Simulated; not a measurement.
# Ga2H2Y, r2SCAN: a self-consistent calculation at fixed positions

Program: an electronic-structure code (development build), plane waves with its own PAW datasets. The cell is a known structure type with other elements put in, then strained and with its atoms displaced. It was generated, and needn't be a real material.

## Input

Lengths are in Å, energies in eV and positions fractional. Keys for the starting density, mixing and convergence are left out.

```yaml
crystal:
  lattice:
    - [2.067314, 3.574619, 0.023534]
    - [-2.459706, 3.801167, -0.077271]
    - [0.107821, -0.033185, 4.649486]
  atoms:
    - { symbol: Ga, position: [0.283804, 0.318821, 0.461929] }
    - { symbol: Ga, position: [0.634189, 0.670271, 0.541991] }
    - { symbol: H, position: [0.279919, 0.372044, 0.095978] }
    - { symbol: H, position: [0.692536, 0.652948, 0.866721] }
    - { symbol: "Y", position: [4.8e-05, 0.004364, 0.003506] }
kpoints:
  mp_grid: { grid: [5, 5, 4], shift: [0.0, 0.0, 0.0] }
magnetization:
  spin_polarized: false
scf:
  occupations: { method: fermi_dirac, width: 0.0366 }
  lower_state_search: "off"
hamiltonian:
  pseudopotentials: { kind: paw }
  xc: r2scan
basis:
  ecutwfc: 500
```

## Result

- Free energy: -11473.1563 eV per cell, -2294.6313 eV per atom (its zero depends on the PAW datasets)
- Energy extrapolated to zero smearing: -11473.1522 eV per cell
- Valence electrons: 39
- k-points at the start of the run: 51
- Spin: not polarised

Electrons near each atom are the smooth valence density's integral over a sphere (radii in Å: Ga 1.40, H 0.66, Y 1.40). The spheres may overlap, only waves up to 11 Å⁻¹ are summed, and the values aren't ionic charges.

| Atom | Electrons |
|---|---|
| Ga 1 | 12.22 |
| Ga 2 | 12.35 |
| H 3 | 0.66 |
| H 4 | 0.71 |
| Y 5 | 8.69 |

Long-wave Fourier components of the smooth valence density, as its integral over the cell times exp(-iG·r), in electrons:

| h k l | d, Å | Re | Im |
|---|---|---|---|
| 0 0 1 | 4.646 | -12.5 | 0.23 |
| 0 1 0 | 4.029 | -3.58 | -0.43 |
| 1 0 0 | 3.676 | -2.90 | -2.39 |
| 1 1 0 | 3.673 | -6.02 | -3.64 |
| 0 1 -1 | 3.115 | 17.6 | 0.53 |
| 0 1 1 | 2.977 | 7.63 | -0.24 |
| 1 0 1 | 2.927 | 7.69 | 0.57 |
| 1 1 -1 | 2.897 | 10.0 | 2.10 |
| 1 1 1 | 2.866 | 18.1 | 3.57 |
| 1 0 -1 | 2.841 | 16.5 | 3.19 |
| 0 0 2 | 2.323 | 17.4 | -0.44 |
| 1 -1 0 | 2.253 | 19.3 | 3.61 |
| 1 2 0 | 2.251 | 18.7 | 4.51 |
| 2 1 0 | 2.065 | 15.8 | 7.28 |

This state isn't known to be the ground state.
